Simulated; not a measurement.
# F6NiHf, PBE with spin-orbit coupling: a self-consistent calculation at fixed positions

Program: an electronic-structure code (development build), plane waves with its own PAW datasets. The cell is a known structure type with other elements put in, then strained and with its atoms displaced. It was generated, and needn't be a real material.

## Input

Lengths are in Å, energies in eV and positions fractional. Keys for the starting density, mixing and convergence are left out.

```yaml
crystal:
  lattice:
    - [5.055992, -0.092542, 0.07144]
    - [-2.60814, 4.178856, -0.012314]
    - [0.1171, -2.730966, 4.671455]
  atoms:
    - { symbol: F, position: [0.412776, 0.223211, 0.233545] }
    - { symbol: F, position: [0.02936, 0.43963, 0.247535] }
    - { symbol: F, position: [0.811733, 0.845305, 0.239522] }
    - { symbol: F, position: [0.538419, 0.763177, 0.756037] }
    - { symbol: F, position: [0.989539, 0.572612, 0.767839] }
    - { symbol: F, position: [0.192378, 0.160378, 0.747639] }
    - { symbol: Ni, position: [0.489431, 0.990346, 0.506712], spin: 2, spin_axis: [0.55981, 0.1542, 0.81415] }
    - { symbol: Hf, position: [0.992921, 0.012665, 0.006898] }
kpoints:
  mp_grid: { grid: [5, 5, 4], shift: [0.0, 0.0, 0.5] }
magnetization:
  noncollinear: true
  spin_orbit: true
scf:
  occupations: { method: fermi_dirac }
hamiltonian:
  pseudopotentials: { kind: paw_fr }
  xc: pbe
basis:
  ecutwfc: 420
```

## Result

- Free energy: -26433.5665 eV per cell, -3304.1958 eV per atom (its zero depends on the PAW datasets)
- Energy extrapolated to zero smearing: -26433.5656 eV per cell
- Valence electrons: 86
- k-points at the start of the run: 100
- Spin: spinor wavefunctions
- Total spin moment of the cell: about (1.1, 0.3, 1.6) μB

Electrons near each atom are the smooth valence density's integral over a sphere (radii in Å: F 0.96, Ni 1.38, Hf 1.40). The spheres may overlap, only waves up to 11 Å⁻¹ are summed, and the values aren't ionic charges. The spin moments are the program's own, under a smooth weight round each atom that overlaps its neighbours', so an atom can show some of a neighbour's spin and they needn't add up to the total.

| Atom | Electrons | Spin moment (x, y, z), μB |
|---|---|---|
| F 1 | 6.75 | 0.03, 0.01, 0.04 |
| F 2 | 6.83 | 0.03, 0.01, 0.05 |
| F 3 | 6.89 | 0.02, 0.01, 0.04 |
| F 4 | 6.70 | 0.05, 0.01, 0.07 |
| F 5 | 6.74 | 0.03, 0.01, 0.05 |
| F 6 | 6.81 | 0.04, 0.01, 0.06 |
| Ni 7 | 16.65 | 0.93, 0.26, 1.35 |
| Hf 8 | 25.67 | 0.01, 0.00, 0.01 |

Long-wave Fourier components of the smooth valence density, as its integral over the cell times exp(-iG·r), in electrons:

| h k l | d, Å | Re | Im |
|---|---|---|---|
| 0 0 1 | 4.686 | 7.85 | -0.21 |
| 1 -1 0 | 4.164 | 10.1 | 3.05 |
| 1 0 0 | 4.092 | 10.9 | -2.64 |
| 0 1 -1 | 3.950 | 11.8 | -1.49 |
| 1 -1 1 | 3.751 | 31.0 | -0.89 |
| 1 0 -1 | 3.583 | 28.3 | 4.22 |
| 0 1 0 | 3.579 | 30.5 | -0.29 |
| 1 0 1 | 2.745 | 33.8 | -0.20 |
| 1 -1 -1 | 2.718 | 31.1 | 4.03 |
| 0 1 -2 | 2.661 | 32.4 | 3.12 |
| 2 -1 0 | 2.526 | 15.5 | 2.49 |
| 1 -2 1 | 2.457 | 14.8 | 1.25 |
| 1 -1 2 | 2.386 | -1.43 | -0.96 |
| 1 1 -1 | 2.380 | 12.3 | 1.22 |

This state isn't known to be the ground state.
